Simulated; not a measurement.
# CsCl, PBE: a self-consistent calculation at fixed positions

Program: an electronic-structure code (development build), plane waves with its own PAW datasets. The cell is disordered. It was generated, and needn't be a real material.

## Input

Lengths are in Å, energies in eV and positions fractional. Keys for the starting density, mixing and convergence are left out.

```yaml
crystal:
  lattice:
    - [4.379616, 0.401575, -0.022566]
    - [-0.039713, 4.026456, -0.055691]
    - [-0.17016, -0.573686, 4.971741]
  atoms:
    - { symbol: Cs, position: [0.107434, 0.185438, 0.790068] }
    - { symbol: Cl, position: [0.614504, 0.410979, 0.295367] }
kpoints:
  mp_grid: { grid: [4, 5, 4], shift: [0.0, 0.5, 0.5] }
magnetization:
  spin_polarized: false
scf:
  occupations: { method: fermi_dirac }
  lower_state_search: "off"
hamiltonian:
  pseudopotentials: { kind: paw }
  xc: pbe
basis:
  ecutwfc: 420
```

## Result

- Free energy: -6753.8309 eV per cell, -3376.9155 eV per atom (its zero depends on the PAW datasets)
- Energy extrapolated to zero smearing: -6753.8309 eV per cell
- Valence electrons: 16
- k-points at the start of the run: 40
- Spin: not polarised

Electrons near each atom are the smooth valence density's integral over a sphere (radii in Å: Cs 1.40, Cl 1.28). The spheres may overlap, only waves up to 11 Å⁻¹ are summed, and the values aren't ionic charges.

| Atom | Electrons |
|---|---|
| Cs 1 | 6.69 |
| Cl 2 | 6.19 |

Long-wave Fourier components of the smooth valence density, as its integral over the cell times exp(-iG·r), in electrons:

| h k l | d, Å | Re | Im |
|---|---|---|---|
| 0 0 1 | 4.963 | -0.20 | 0.03 |
| 1 0 0 | 4.380 | 0.03 | 0.27 |
| 0 1 0 | 3.982 | -2.31 | -6.92 |
| 1 0 -1 | 3.350 | -3.26 | -7.09 |
| 0 1 -1 | 3.314 | 0.16 | -4.92 |
| 1 0 1 | 3.221 | 6.06 | 4.17 |
| 1 1 0 | 3.065 | 2.77 | -3.61 |
| 0 1 1 | 2.933 | 1.92 | 3.72 |
| 1 -1 0 | 2.841 | 3.29 | -1.85 |
| 1 1 -1 | 2.764 | -2.90 | 3.08 |
| 1 -1 1 | 2.536 | -3.05 | 1.91 |
| 0 0 2 | 2.481 | -3.69 | 2.21 |
| 1 1 1 | 2.475 | 0.54 | -3.12 |
| 1 -1 -1 | 2.401 | 3.02 | 0.02 |

This state isn't known to be the ground state.
